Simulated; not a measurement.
# Ag2F6Rb2, r2SCAN: a self-consistent calculation at fixed positions

Program: an electronic-structure code (development build), plane waves with its own PAW datasets. The cell is strained, with displaced atoms. It was generated, and needn't be a real material.

## Input

Lengths are in Å, energies in eV and positions fractional. Keys for the starting density, mixing and convergence are left out.

```yaml
crystal:
  lattice:
    - [-3.270228, 3.271771, 4.358729]
    - [3.271136, -3.270531, 4.35848]
    - [3.269932, 3.270235, -4.357799]
  atoms:
    - { symbol: Ag, position: [0.467293, 0.963845, 0.470342] }
    - { symbol: Ag, position: [0.013308, 0.497708, 0.501664] }
    - { symbol: F, position: [0.779341, 0.261539, 0.516671] }
    - { symbol: F, position: [0.224283, 0.772486, 0.467225] }
    - { symbol: Rb, position: [0.242663, 0.26448, 0.052228] }
    - { symbol: Rb, position: [0.74563, 0.71908, 0.991342] }
    - { symbol: F, position: [0.71677, 0.230463, 0.95757] }
    - { symbol: F, position: [0.25092, 0.25304, 0.525722] }
    - { symbol: F, position: [0.23394, 0.760585, 0.034956] }
    - { symbol: F, position: [0.763278, 0.741296, 0.477138] }
kpoints:
  mp_grid: { grid: [4, 4, 4], shift: [0.0, 0.0, 0.0] }
magnetization:
  spin_polarized: false
scf:
  occupations: { method: fermi_dirac }
  lower_state_search: "off"
hamiltonian:
  pseudopotentials: { kind: paw }
  xc: r2scan
basis:
  ecutwfc: 500
```

## Result

- Free energy: -26624.3786 eV per cell, -2662.4379 eV per atom (its zero depends on the PAW datasets)
- Energy extrapolated to zero smearing: -26624.3327 eV per cell
- Valence electrons: 98
- k-points at the start of the run: 36
- Spin: not polarised

Electrons near each atom are the smooth valence density's integral over a sphere (radii in Å: Ag 1.40, F 0.96, Rb 1.40). The spheres may overlap, only waves up to 11 Å⁻¹ are summed, and the values aren't ionic charges.

| Atom | Electrons |
|---|---|
| Ag 1 | 18.08 |
| Ag 2 | 17.77 |
| F 3 | 6.66 |
| F 4 | 6.73 |
| Rb 5 | 7.44 |
| Rb 6 | 7.44 |
| F 7 | 6.64 |
| F 8 | 6.66 |
| F 9 | 6.69 |
| F 10 | 6.65 |

Long-wave Fourier components of the smooth valence density, as the integral over the cell of the density times exp(-iG·r), in electrons:

| h k l | d, Å | Re | Im |
|---|---|---|---|
| 1 0 0 | 5.233 | 2.54 | -4.68 |
| 0 1 0 | 5.232 | -1.14 | 3.19 |
| 0 1 -1 | 5.232 | -5.27 | 0.22 |
| 1 0 -1 | 5.231 | 2.29 | 2.36 |
| 1 -1 0 | 4.626 | -31.2 | -1.95 |
| 0 0 1 | 4.625 | -31.7 | -4.59 |
| 1 1 -1 | 4.359 | 31.0 | 4.06 |
| 1 -1 1 | 3.271 | 23.3 | 0.00 |
| 1 -1 -1 | 3.271 | 24.0 | -2.87 |
| 1 1 0 | 3.173 | -22.8 | -4.29 |
| 2 0 -1 | 3.172 | -22.7 | -7.55 |
| 0 2 -1 | 3.172 | -23.5 | -8.82 |
| 1 1 -2 | 3.172 | -23.4 | -4.08 |
| 2 -1 0 | 2.774 | -1.43 | 3.93 |

This state isn't known to be the ground state.
